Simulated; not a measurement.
# Cs2Na6S8, PBE: a self-consistent calculation at fixed positions

Program: an electronic-structure code (development build), plane waves with its own PAW datasets. The cell is a known structure type with other elements put in, at an estimated volume. It was generated, and needn't be a real material.

## Input

Lengths are in Å, energies in eV and positions fractional. Keys for the starting density, mixing and convergence are left out.

```yaml
crystal:
  lattice:
    - [0.0, 5.729643, 3.955539]
    - [0.0, -5.729643, 3.955539]
    - [7.911185, 0.0, -3.955539]
  atoms:
    - { symbol: Cs, position: [0.1315, 0.1315, 0.263] }
    - { symbol: Cs, position: [0.8685, 0.8685, 0.737] }
    - { symbol: Na, position: [0.614, 0.614, 0.228] }
    - { symbol: Na, position: [0.386, 0.386, 0.772] }
    - { symbol: Na, position: [0.5, 0.0, 0.0] }
    - { symbol: Na, position: [0.0, 0.5, 0.0] }
    - { symbol: Na, position: [0.75, 0.25, 0.5] }
    - { symbol: Na, position: [0.25, 0.75, 0.5] }
    - { symbol: S, position: [0.75, 0.75, 0.0] }
    - { symbol: S, position: [0.25, 0.25, 0.0] }
    - { symbol: S, position: [0.5, 0.5, 0.5] }
    - { symbol: S, position: [0.0, 0.0, 0.5] }
    - { symbol: S, position: [0.3869, 0.9157, 0.3026] }
    - { symbol: S, position: [0.6131, 0.0843, 0.6974] }
    - { symbol: S, position: [0.9157, 0.3869, 0.3026] }
    - { symbol: S, position: [0.0843, 0.6131, 0.6974] }
kpoints:
  mp_grid: { grid: [3, 3, 3], shift: [0.5, 0.5, 0.5] }
magnetization:
  spin_polarized: false
scf:
  occupations: { method: fermi_dirac, width: 0.0282 }
  lower_state_search: "off"
hamiltonian:
  pseudopotentials: { kind: paw }
  xc: pbe
basis:
  ecutwfc: 420
```

## Result

- Free energy: -27477.5597 eV per cell, -1717.3475 eV per atom (its zero depends on the PAW datasets)
- Energy extrapolated to zero smearing: -27477.5449 eV per cell
- Valence electrons: 120
- k-points at the start of the run: 8
- Spin: not polarised

Electrons near each atom are the smooth valence density's integral over a sphere (radii in Å: Cs 1.40, Na 1.40, S 1.32). The spheres may overlap, only waves up to 11 Å⁻¹ are summed, and the values aren't ionic charges.

| Atom | Electrons |
|---|---|
| Cs 1 | 6.78 |
| Cs 2 | 6.78 |
| Na 3 | 8.32 |
| Na 4 | 8.32 |
| Na 5 | 8.23 |
| Na 6 | 8.23 |
| Na 7 | 8.62 |
| Na 8 | 8.62 |
| S 9 | 5.24 |
| S 10 | 5.24 |
| S 11 | 5.19 |
| S 12 | 5.19 |
| S 13 | 5.18 |
| S 14 | 5.18 |
| S 15 | 5.18 |
| S 16 | 5.18 |

Long-wave Fourier components of the smooth valence density, as its integral over the cell times exp(-iG·r), in electrons:

| h k l | d, Å | Re | Im |
|---|---|---|---|
| 0 0 1 | 7.911 | -5.94 | 0.00 |
| 0 1 0 | 6.021 | -2.25 | 0.00 |
| 1 0 0 | 6.021 | -2.25 | 0.00 |
| 0 1 -1 | 6.021 | -2.25 | 0.00 |
| 1 0 -1 | 6.021 | -2.25 | 0.00 |
| 1 -1 0 | 5.730 | -3.18 | 0.00 |
| 1 -1 1 | 4.640 | 7.02 | 0.00 |
| 1 -1 -1 | 4.640 | 7.02 | 0.00 |
| 0 1 1 | 4.098 | -0.76 | 0.00 |
| 1 0 1 | 4.098 | -0.76 | 0.00 |
| 0 1 -2 | 4.098 | -0.76 | 0.00 |
| 1 0 -2 | 4.098 | -0.76 | 0.00 |
| 0 0 2 | 3.956 | 9.57 | 0.00 |
| 1 1 -1 | 3.955 | -6.03 | 0.00 |

This state isn't known to be the ground state.
